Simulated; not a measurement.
# Zn4As4Cd, LDA: a self-consistent calculation at fixed positions

Program: an electronic-structure code (development build), plane waves with its own PAW datasets. The cell is a crystal's, with a point defect. It was generated, and needn't be a real material.

## Input

Lengths are in Å, energies in eV and positions fractional. Keys for the starting density, mixing and convergence are left out.

```yaml
crystal:
  lattice:
    - [-2.846939, 2.770476, 5.713315]
    - [2.80293, -2.762653, 5.687399]
    - [2.888065, 2.829695, -0.009046]
  atoms:
    - { symbol: Zn, position: [0.271322, 0.253205, 0.976458] }
    - { symbol: Zn, position: [0.24184, 0.756842, 0.482691] }
    - { symbol: Zn, position: [0.735548, 0.2063, 0.483215] }
    - { symbol: Zn, position: [0.725018, 0.735625, 0.985569] }
    - { symbol: As, position: [0.004989, 0.008452, 0.052314] }
    - { symbol: As, position: [0.999088, 0.502557, 0.514066] }
    - { symbol: As, position: [0.474387, 0.020104, 0.448427] }
    - { symbol: As, position: [0.499795, 0.486107, 0.986178] }
    - { symbol: Cd, position: [0.882897, 0.857213, 0.463245] }
kpoints:
  mp_grid: { grid: [3, 3, 5], shift: [0.0, 0.0, 0.0] }
magnetization:
  spin_polarized: false
scf:
  occupations: { method: methfessel_paxton, width: 0.1499 }
  lower_state_search: "off"
hamiltonian:
  pseudopotentials: { kind: paw }
  xc: lda
basis:
  ecutwfc: 420
```

## Result

- Free energy: -40192.9658 eV per cell, -4465.8851 eV per atom (its zero depends on the PAW datasets)
- Energy extrapolated to zero smearing: -40192.9647 eV per cell
- Valence electrons: 128
- k-points at the start of the run: 23
- Spin: not polarised

Electrons near each atom are the smooth valence density's integral over a sphere (radii in Å: Zn 1.40, As 1.40, Cd 1.40). The spheres may overlap, only waves up to 11 Å⁻¹ are summed, and the values aren't ionic charges.

| Atom | Electrons |
|---|---|
| Zn 1 | 11.10 |
| Zn 2 | 11.23 |
| Zn 3 | 11.36 |
| Zn 4 | 11.18 |
| As 5 | 14.19 |
| As 6 | 14.00 |
| As 7 | 13.97 |
| As 8 | 13.78 |
| Cd 9 | 19.60 |

Long-wave Fourier components of the smooth valence density, as its integral over the cell times exp(-iG·r), in electrons:

| h k l | d, Å | Re | Im |
|---|---|---|---|
| 1 0 0 | 6.516 | 9.98 | 9.53 |
| 0 1 0 | 6.477 | 13.4 | 11.1 |
| 1 1 0 | 5.700 | -1.44 | 20.2 |
| 0 0 1 | 4.042 | -15.3 | -8.90 |
| 1 -1 0 | 3.953 | 15.9 | -6.42 |
| 1 0 -1 | 3.466 | -16.0 | -5.40 |
| 0 1 1 | 3.452 | -9.91 | -23.2 |
| 2 1 0 | 3.434 | -7.91 | 9.56 |
| 1 2 0 | 3.417 | -1.51 | 7.83 |
| 0 1 -1 | 3.407 | -15.1 | -0.39 |
| 1 0 1 | 3.405 | -11.8 | -11.0 |
| 1 1 -1 | 3.304 | 4.95 | -13.8 |
| 1 1 1 | 3.291 | 11.1 | -21.3 |
| 2 0 0 | 3.258 | 8.97 | 14.1 |

This state isn't known to be the ground state.
